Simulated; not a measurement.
# N4H24B4, a composed functional: a self-consistent calculation at fixed positions

Program: an electronic-structure code (development build), plane waves with its own PAW datasets. The cell is a slab in vacuum. It was generated, and needn't be a real material.

## Input

Lengths are in Å, energies in eV and positions fractional. Keys for the starting density, mixing and convergence are left out.

```yaml
crystal:
  lattice:
    - [5.583378, 0.0, 0.0]
    - [-0.029755, 5.079652, 0.0]
    - [0.0, 0.0, 25.4820947]
  atoms:
    - { symbol: "N", position: [0.017375, 0.239989, 0.33356755] }
    - { symbol: "N", position: [0.96162, 0.219235, 0.5292954] }
    - { symbol: "N", position: [0.467809, 0.752663, 0.43710543] }
    - { symbol: "N", position: [0.467263, 0.778005, 0.63149544] }
    - { symbol: H, position: [0.00708, 0.441922, 0.33558384] }
    - { symbol: H, position: [0.977913, 0.459372, 0.53484992] }
    - { symbol: H, position: [0.469517, 0.572569, 0.43154676] }
    - { symbol: H, position: [0.481654, 0.590789, 0.64044389] }
    - { symbol: H, position: [0.134832, 0.13788, 0.34825797] }
    - { symbol: H, position: [0.116783, 0.131051, 0.54392194] }
    - { symbol: H, position: [0.32169, 0.847798, 0.44392065] }
    - { symbol: H, position: [0.329897, 0.852526, 0.64551321] }
    - { symbol: H, position: [0.854421, 0.154663, 0.35355786] }
    - { symbol: H, position: [0.858221, 0.143628, 0.5475481] }
    - { symbol: H, position: [0.615069, 0.824645, 0.44302157] }
    - { symbol: H, position: [0.595217, 0.861937, 0.65129913] }
    - { symbol: B, position: [0.970483, 0.20247, 0.4685888] }
    - { symbol: B, position: [0.99711, 0.229667, 0.66643245] }
    - { symbol: B, position: [0.50418, 0.818684, 0.3687144] }
    - { symbol: B, position: [0.462892, 0.821115, 0.5651124] }
    - { symbol: H, position: [0.990227, 0.982007, 0.45414555] }
    - { symbol: H, position: [0.950712, 0.943287, 0.65606323] }
    - { symbol: H, position: [0.481853, 0.034113, 0.35954201] }
    - { symbol: H, position: [0.485416, 0.066257, 0.55870027] }
    - { symbol: H, position: [0.167901, 0.239351, 0.44719099] }
    - { symbol: H, position: [0.164562, 0.285756, 0.64675731] }
    - { symbol: H, position: [0.325141, 0.731727, 0.34986203] }
    - { symbol: H, position: [0.30048, 0.751546, 0.54559983] }
    - { symbol: H, position: [0.783829, 0.315461, 0.44732867] }
    - { symbol: H, position: [0.802498, 0.30712, 0.65093751] }
    - { symbol: H, position: [0.691033, 0.712525, 0.35021702] }
    - { symbol: H, position: [0.640888, 0.765897, 0.54760533] }
kpoints:
  mp_grid: { grid: [3, 4, 1], shift: [0.0, 0.0, 0.0] }
magnetization:
  spin_polarized: false
scf:
  occupations: { method: cold, width: 0.1032 }
  lower_state_search: "off"
hamiltonian:
  pseudopotentials: { kind: paw }
  xc: { exchange: r2scan, correlation: pbe }
efield:
  axis: 3
  dipole_correction: true
  amplitude: -0.095
basis:
  ecutwfc: 500
```

## Result

- Free energy: -2549.1121 eV per cell, -79.6598 eV per atom (its zero depends on the PAW datasets)
- Energy extrapolated to zero smearing: -2549.1028 eV per cell
- Valence electrons: 56
- k-points at the start of the run: 7
- Spin: not polarised

Electrons near each atom are the smooth valence density's integral over a sphere (radii in Å: N 1.02, H 0.66, B 1.15). The spheres may overlap, only waves up to 11 Å⁻¹ are summed, and the values aren't ionic charges.

| Atom | Electrons |
|---|---|
| N 1 | 5.38 |
| N 2 | 5.63 |
| N 3 | 5.80 |
| N 4 | 5.74 |
| H 5 | 0.92 |
| H 6 | 0.64 |
| H 7 | 1.14 |
| H 8 | 1.03 |
| H 9 | 1.16 |
| H 10 | 0.91 |
| H 11 | 1.05 |
| H 12 | 1.15 |
| H 13 | 0.78 |
| H 14 | 1.39 |
| H 15 | 1.18 |
| H 16 | 1.06 |
| B 17 | 3.68 |
| B 18 | 2.97 |
| B 19 | 3.48 |
| B 20 | 3.68 |
| H 21 | 0.82 |
| H 22 | 0.63 |
| H 23 | 0.86 |
| H 24 | 0.76 |
| H 25 | 0.77 |
| H 26 | 0.87 |
| H 27 | 0.81 |
| H 28 | 0.89 |
| H 29 | 0.73 |
| H 30 | 0.77 |
| H 31 | 0.75 |
| H 32 | 0.86 |

Long-wave Fourier components of the smooth valence density, as its integral over the cell times exp(-iG·r), in electrons:

| h k l | d, Å | Re | Im |
|---|---|---|---|
| 0 0 1 | 25.482 | -42.8 | -1.15 |
| 0 0 2 | 12.741 | 13.9 | 1.07 |
| 0 0 3 | 8.494 | 8.49 | 0.01 |
| 0 0 4 | 6.370 | -11.2 | -0.56 |
| 1 0 0 | 5.583 | -0.16 | -1.49 |
| 1 0 1 | 5.454 | 0.86 | -1.51 |
| 1 0 -1 | 5.454 | 1.22 | 3.33 |
| 1 0 2 | 5.114 | -1.37 | 2.35 |
| 1 0 -2 | 5.114 | -1.57 | -1.47 |
| 0 0 5 | 5.096 | -0.32 | -0.36 |
| 0 1 0 | 5.080 | 8.26 | 0.16 |
| 0 1 1 | 4.982 | -9.07 | -0.31 |
| 0 1 -1 | 4.982 | -4.09 | -1.44 |
| 0 1 2 | 4.718 | 4.71 | 0.32 |

This state isn't known to be the ground state.
